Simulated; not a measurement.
# MnTi2S4, a composed functional: a self-consistent calculation at fixed positions

Program: an electronic-structure code (development build), plane waves with its own PAW datasets. The cell is a known structure type with other elements put in, at an estimated volume. It was generated, and needn't be a real material.

## Input

Lengths are in Å, energies in eV and positions fractional. Keys for the starting density, mixing and convergence are left out.

```yaml
crystal:
  lattice:
    - [0.0, 3.429314, 0.0]
    - [5.939687, 0.0, 0.0]
    - [-2.959437, 1.714657, -5.96063]
  atoms:
    - { symbol: Mn, position: [0.0, 0.0, 0.0] }
    - { symbol: Ti, position: [0.25, 0.75, 0.5] }
    - { symbol: Ti, position: [0.75, 0.25, 0.5] }
    - { symbol: S, position: [0.375, 0.95833, 0.25] }
    - { symbol: S, position: [0.625, 0.04167, 0.75] }
    - { symbol: S, position: [0.875, 0.45833, 0.25] }
    - { symbol: S, position: [0.125, 0.54167, 0.75] }
kpoints:
  mp_grid: { grid: [4, 2, 2], shift: [0, 0, 0] }
magnetization:
  spin_polarized: false
scf:
  occupations: { method: fermi_dirac }
hamiltonian:
  pseudopotentials: { kind: paw }
  xc: { preset: r2scan0, exx: 0.349 }
basis:
  ecutwfc: 500
```

## Result

The hybrid ran on the mesh above. Its free energy and density were then corrected to a 6×4×3 mesh, by adding the change that an r2SCAN run showed between the two meshes.

- Free energy: -12535.6422 eV per cell, -1790.8060 eV per atom (its zero depends on the PAW datasets)
- Valence electrons: 63
- k-points at the start of the run: 12
- Spin: not polarised

Electrons near each atom are the smooth valence density's integral over a sphere (radii in Å: Mn 1.40, Ti 1.40, S 1.32). The spheres may overlap, only waves up to 11 Å⁻¹ are summed, and the values aren't ionic charges.

| Atom | Electrons |
|---|---|
| Mn 1 | 14.41 |
| Ti 2 | 10.88 |
| Ti 3 | 10.88 |
| S 4 | 5.53 |
| S 5 | 5.53 |
| S 6 | 5.45 |
| S 7 | 5.45 |

Long-wave Fourier components of the smooth valence density, as the integral over the cell of the density times exp(-iG·r), in electrons:

| h k l | d, Å | Re | Im |
|---|---|---|---|
| 0 0 1 | 5.961 | -6.90 | 0.00 |
| 0 1 0 | 5.320 | 13.0 | 0.00 |
| 0 1 -1 | 5.313 | 13.1 | 0.00 |
| 0 1 1 | 3.305 | 10.9 | 0.00 |
| 0 1 -2 | 3.300 | 10.9 | 0.00 |
| 1 0 0 | 3.296 | 11.0 | 0.00 |
| 1 0 1 | 3.296 | 11.0 | 0.00 |
| 0 0 2 | 2.980 | 14.0 | 0.00 |
| 1 1 0 | 2.970 | 19.4 | 0.00 |
| 1 -1 1 | 2.970 | 19.4 | 0.00 |
| 0 2 -1 | 2.970 | 19.4 | 0.00 |
| 0 2 0 | 2.660 | 3.96 | 0.00 |
| 1 1 1 | 2.659 | -10.4 | 0.00 |
| 1 -1 0 | 2.659 | -10.3 | 0.00 |

This state isn't known to be the ground state. Spin polarisation was switched off, and a magnetic state may lie much lower.
